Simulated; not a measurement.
# Hg2Bi2Y2Se6, PBE: a self-consistent calculation at fixed positions

Program: an electronic-structure code (development build), plane waves with its own PAW datasets. The cell is a known structure type with other elements put in, then strained and with its atoms displaced. It was generated, and needn't be a real material.

## Input

Lengths are in Å, energies in eV and positions fractional. Keys for the starting density, mixing and convergence are left out.

```yaml
crystal:
  lattice:
    - [4.072603, -0.090037, -0.068733]
    - [2.205166, -7.93007, 0.025477]
    - [0.179002, 0.083098, -10.395548]
  atoms:
    - { symbol: Hg, position: [0.449038, 0.082629, 0.765515] }
    - { symbol: Hg, position: [0.558305, 0.898175, 0.241442] }
    - { symbol: Bi, position: [0.765853, 0.524683, 0.7535] }
    - { symbol: Bi, position: [0.289639, 0.456462, 0.25383] }
    - { symbol: "Y", position: [0.98733, 0.999573, 0.997305] }
    - { symbol: "Y", position: [0.005132, 0.991011, 0.504602] }
    - { symbol: Se, position: [0.406552, 0.22493, 0.957494] }
    - { symbol: Se, position: [0.591242, 0.772492, 0.461181] }
    - { symbol: Se, position: [0.594582, 0.7737, 0.045268] }
    - { symbol: Se, position: [0.331576, 0.244081, 0.549868] }
    - { symbol: Se, position: [0.11178, 0.871285, 0.74396] }
    - { symbol: Se, position: [0.899626, 0.11463, 0.261999] }
kpoints:
  mp_grid: { grid: [5, 3, 2], shift: [0.0, 0.0, 0.0] }
magnetization:
  spin_polarized: false
scf:
  occupations: { method: fermi_dirac }
  lower_state_search: "off"
hamiltonian:
  pseudopotentials: { kind: paw }
  xc: pbe
basis:
  ecutwfc: 420
```

## Result

- Free energy: -92936.1868 eV per cell, -7744.6822 eV per atom (its zero depends on the PAW datasets)
- Energy extrapolated to zero smearing: -92936.0511 eV per cell
- Valence electrons: 188
- k-points at the start of the run: 16
- Spin: not polarised

Electrons near each atom are the smooth valence density's integral over a sphere (radii in Å: Hg 1.40, Bi 1.40, Y 1.40, Se 1.40). The spheres may overlap, only waves up to 11 Å⁻¹ are summed, and the values aren't ionic charges.

| Atom | Electrons |
|---|---|
| Hg 1 | 18.93 |
| Hg 2 | 18.95 |
| Bi 3 | 12.55 |
| Bi 4 | 12.55 |
| Y 5 | 9.02 |
| Y 6 | 9.04 |
| Se 7 | 15.32 |
| Se 8 | 15.17 |
| Se 9 | 15.34 |
| Se 10 | 15.01 |
| Se 11 | 15.17 |
| Se 12 | 15.13 |

Long-wave Fourier components of the smooth valence density, as its integral over the cell times exp(-iG·r), in electrons:

| h k l | d, Å | Re | Im |
|---|---|---|---|
| 0 0 1 | 10.390 | 1.13 | 1.20 |
| 0 1 0 | 7.879 | 52.8 | 1.71 |
| 0 1 -1 | 6.329 | -6.79 | -0.53 |
| 0 1 1 | 6.228 | 12.5 | -0.50 |
| 0 0 2 | 5.195 | -20.3 | 1.31 |
| 0 1 -2 | 4.371 | -8.27 | -1.81 |
| 0 1 2 | 4.304 | 0.51 | 1.27 |
| 1 1 0 | 3.981 | -29.8 | -3.64 |
| 0 2 0 | 3.939 | -4.28 | 6.89 |
| 1 0 0 | 3.898 | -33.9 | -3.56 |
| 1 1 1 | 3.755 | -0.94 | 0.46 |
| 0 2 -1 | 3.704 | -11.2 | -5.07 |
| 1 0 1 | 3.695 | 7.97 | 8.18 |
| 1 1 -1 | 3.681 | -1.84 | 7.09 |

This state isn't known to be the ground state.
